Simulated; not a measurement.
# O8W2Mg2, PBE: a self-consistent calculation at fixed positions

Program: an electronic-structure code (development build), plane waves with its own PAW datasets. The cell is a known structure type with other elements put in, at an estimated volume. It was generated, and needn't be a real material.

## Input

Lengths are in Å, energies in eV and positions fractional. Keys for the starting density, mixing and convergence are left out.

```yaml
crystal:
  lattice:
    - [4.735441, 0.0, 0.0]
    - [0.0, 5.767243, 0.0]
    - [0.0, 0.0, 5.0211]
  atoms:
    - { symbol: O, position: [0.254, 0.3757, 0.3939] }
    - { symbol: O, position: [0.746, 0.3757, 0.1061] }
    - { symbol: O, position: [0.746, 0.6243, 0.6061] }
    - { symbol: O, position: [0.254, 0.6243, 0.8939] }
    - { symbol: W, position: [0.0, 0.1773, 0.25] }
    - { symbol: W, position: [0.0, 0.8227, 0.75] }
    - { symbol: O, position: [0.2176, 0.108, 0.9321] }
    - { symbol: O, position: [0.7824, 0.108, 0.5679] }
    - { symbol: O, position: [0.7824, 0.892, 0.0679] }
    - { symbol: O, position: [0.2176, 0.892, 0.4321] }
    - { symbol: Mg, position: [0.5, 0.6712, 0.25] }
    - { symbol: Mg, position: [0.5, 0.3288, 0.75] }
kpoints:
  mp_grid: { grid: [4, 3, 4], shift: [0.0, 0.5, 0.0] }
magnetization:
  spin_polarized: false
scf:
  occupations: { method: fermi_dirac, width: 0.0555 }
  lower_state_search: "off"
hamiltonian:
  pseudopotentials: { kind: paw }
  xc: pbe
basis:
  ecutwfc: 420
```

## Result

- Free energy: -29166.1623 eV per cell, -2430.5135 eV per atom (its zero depends on the PAW datasets)
- Energy extrapolated to zero smearing: -29166.1623 eV per cell
- Valence electrons: 96
- k-points at the start of the run: 20
- Spin: not polarised

Electrons near each atom are the smooth valence density's integral over a sphere (radii in Å: O 0.95, W 1.40, Mg 1.40). The spheres may overlap, only waves up to 11 Å⁻¹ are summed, and the values aren't ionic charges.

| Atom | Electrons |
|---|---|
| O 1 | 5.78 |
| O 2 | 5.78 |
| O 3 | 5.78 |
| O 4 | 5.78 |
| W 5 | 13.40 |
| W 6 | 13.40 |
| O 7 | 5.77 |
| O 8 | 5.77 |
| O 9 | 5.77 |
| O 10 | 5.77 |
| Mg 11 | 9.35 |
| Mg 12 | 9.35 |

Long-wave Fourier components of the smooth valence density, as its integral over the cell times exp(-iG·r), in electrons:

| h k l | d, Å | Re | Im |
|---|---|---|---|
| 0 1 0 | 5.767 | 3.13 | 0.00 |
| 1 0 0 | 4.735 | 7.58 | 0.00 |
| 0 1 1 | 3.787 | -5.70 | 0.00 |
| 0 1 -1 | 3.787 | 5.70 | 0.00 |
| 1 1 0 | 3.660 | 18.2 | 0.00 |
| 1 -1 0 | 3.660 | 18.2 | 0.00 |
| 1 1 1 | 2.958 | -23.9 | 0.00 |
| 1 1 -1 | 2.958 | 23.6 | 0.00 |
| 1 -1 1 | 2.958 | 23.9 | 0.00 |
| 1 -1 -1 | 2.958 | -23.6 | 0.00 |
| 0 2 0 | 2.884 | -12.2 | 0.00 |
| 0 0 2 | 2.511 | -10.5 | 0.00 |
| 0 2 1 | 2.501 | -3.91 | 0.00 |
| 0 2 -1 | 2.501 | 3.91 | 0.00 |

This state isn't known to be the ground state.
